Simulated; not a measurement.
# Se4HgIn2, r2SCAN: a self-consistent calculation at fixed positions

Program: an electronic-structure code (development build), plane waves with its own PAW datasets. The cell is disordered. It was generated, and needn't be a real material.

## Input

Lengths are in Å, energies in eV and positions fractional. Keys for the starting density, mixing and convergence are left out.

```yaml
crystal:
  lattice:
    - [6.750669, 0.279293, 0.531059]
    - [0.14492, 5.42258, -1.763067]
    - [-0.450247, 0.192514, 5.809487]
  atoms:
    - { symbol: Se, position: [0.254432, 0.110807, 0.380736] }
    - { symbol: Se, position: [0.531403, 0.678576, 0.486791] }
    - { symbol: Se, position: [0.445795, 0.691473, 0.990799] }
    - { symbol: Se, position: [0.3574, 0.168832, 0.894117] }
    - { symbol: Hg, position: [0.771171, 0.14154, 0.514086] }
    - { symbol: In, position: [0.063637, 0.691728, 0.59146] }
    - { symbol: In, position: [0.844063, 0.392862, 0.081393] }
kpoints:
  mp_grid: { grid: [3, 4, 3], shift: [0.0, 0.0, 0.0] }
magnetization:
  spin_polarized: false
scf:
  occupations: { method: tetrahedron }
  lower_state_search: "off"
hamiltonian:
  pseudopotentials: { kind: paw }
  xc: r2scan
basis:
  ecutwfc: 500
```

## Result

- Free energy: -46961.9322 eV per cell, -6708.8475 eV per atom (its zero depends on the PAW datasets)
- Valence electrons: 110
- k-points at the start of the run: 19
- Spin: not polarised

Electrons near each atom are the smooth valence density's integral over a sphere (radii in Å: Se 1.40, Hg 1.40, In 1.40). The spheres may overlap, only waves up to 11 Å⁻¹ are summed, and the values aren't ionic charges.

| Atom | Electrons |
|---|---|
| Se 1 | 14.68 |
| Se 2 | 14.71 |
| Se 3 | 14.64 |
| Se 4 | 14.63 |
| Hg 5 | 18.48 |
| In 6 | 11.21 |
| In 7 | 11.22 |

Long-wave Fourier components of the smooth valence density, as the integral over the cell of the density times exp(-iG·r), in electrons:

| h k l | d, Å | Re | Im |
|---|---|---|---|
| 1 0 0 | 6.771 | -18.6 | -5.25 |
| 0 0 1 | 5.599 | -16.2 | 0.84 |
| 0 1 0 | 5.473 | 5.13 | -5.57 |
| 0 1 -1 | 4.609 | -9.94 | -3.12 |
| 1 1 0 | 4.348 | 4.75 | -22.0 |
| 1 0 1 | 4.345 | -8.13 | -12.9 |
| 1 0 -1 | 4.285 | -12.8 | -8.76 |
| 1 -1 0 | 4.170 | -5.19 | 2.75 |
| 1 1 -1 | 3.853 | 7.15 | -11.2 |
| 1 -1 1 | 3.768 | 0.53 | -10.1 |
| 0 1 1 | 3.461 | -17.6 | -2.59 |
| 2 0 0 | 3.385 | -5.01 | 20.1 |
| 1 1 1 | 3.127 | -25.3 | -10.9 |
| 1 -1 -1 | 3.038 | -2.78 | -3.28 |

This state isn't known to be the ground state.
